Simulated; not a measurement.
# PrZn, PBE: a self-consistent calculation at fixed positions

Program: an electronic-structure code (development build), plane waves with its own PAW datasets. The cell is a known structure type with other elements put in, at an estimated volume. It was generated, and needn't be a real material.

## Input

Lengths are in Å, energies in eV and positions fractional. Keys for the starting density, mixing and convergence are left out.

```yaml
crystal:
  lattice:
    - [3.64969, 0.0, 0.0]
    - [0.0, 3.64969, 0.0]
    - [0.0, 0.0, 3.64969]
  atoms:
    - { symbol: Pr, position: [0.5, 0.5, 0.5] }
    - { symbol: Zn, position: [0.0, 0.0, 0.0] }
kpoints:
  mp_grid: { grid: [5, 5, 5], shift: [0.5, 0.5, 0.5] }
magnetization:
  spin_polarized: false
scf:
  occupations: { method: fermi_dirac }
  lower_state_search: "off"
hamiltonian:
  pseudopotentials: { kind: paw }
  xc: pbe
basis:
  ecutwfc: 420
```

## Result

- Free energy: -10253.6264 eV per cell, -5126.8132 eV per atom (its zero depends on the PAW datasets)
- Energy extrapolated to zero smearing: -10253.4044 eV per cell
- Valence electrons: 25
- k-points at the start of the run: 10
- Spin: not polarised

Electrons near each atom are the smooth valence density's integral over a sphere (radii in Å: Pr 1.40, Zn 1.40). The spheres may overlap, only waves up to 11 Å⁻¹ are summed, and the values aren't ionic charges.

| Atom | Electrons |
|---|---|
| Pr 1 | 10.54 |
| Zn 2 | 11.17 |

Long-wave Fourier components of the smooth valence density, as its integral over the cell times exp(-iG·r), in electrons:

| h k l | d, Å | Re | Im |
|---|---|---|---|
| 0 0 1 | 3.650 | 2.24 | 0.00 |
| 0 1 0 | 3.650 | 2.24 | 0.00 |
| 1 0 0 | 3.650 | 2.24 | 0.00 |
| 0 1 1 | 2.581 | 12.0 | 0.00 |
| 0 1 -1 | 2.581 | 12.0 | 0.00 |
| 1 0 1 | 2.581 | 12.0 | 0.00 |
| 1 0 -1 | 2.581 | 12.0 | 0.00 |
| 1 1 0 | 2.581 | 12.0 | 0.00 |
| 1 -1 0 | 2.581 | 12.0 | 0.00 |
| 1 1 1 | 2.107 | 3.68 | 0.00 |
| 1 1 -1 | 2.107 | 3.68 | 0.00 |
| 1 -1 1 | 2.107 | 3.68 | 0.00 |
| 1 -1 -1 | 2.107 | 3.68 | 0.00 |
| 0 0 2 | 1.825 | 7.65 | 0.00 |

This state isn't known to be the ground state.
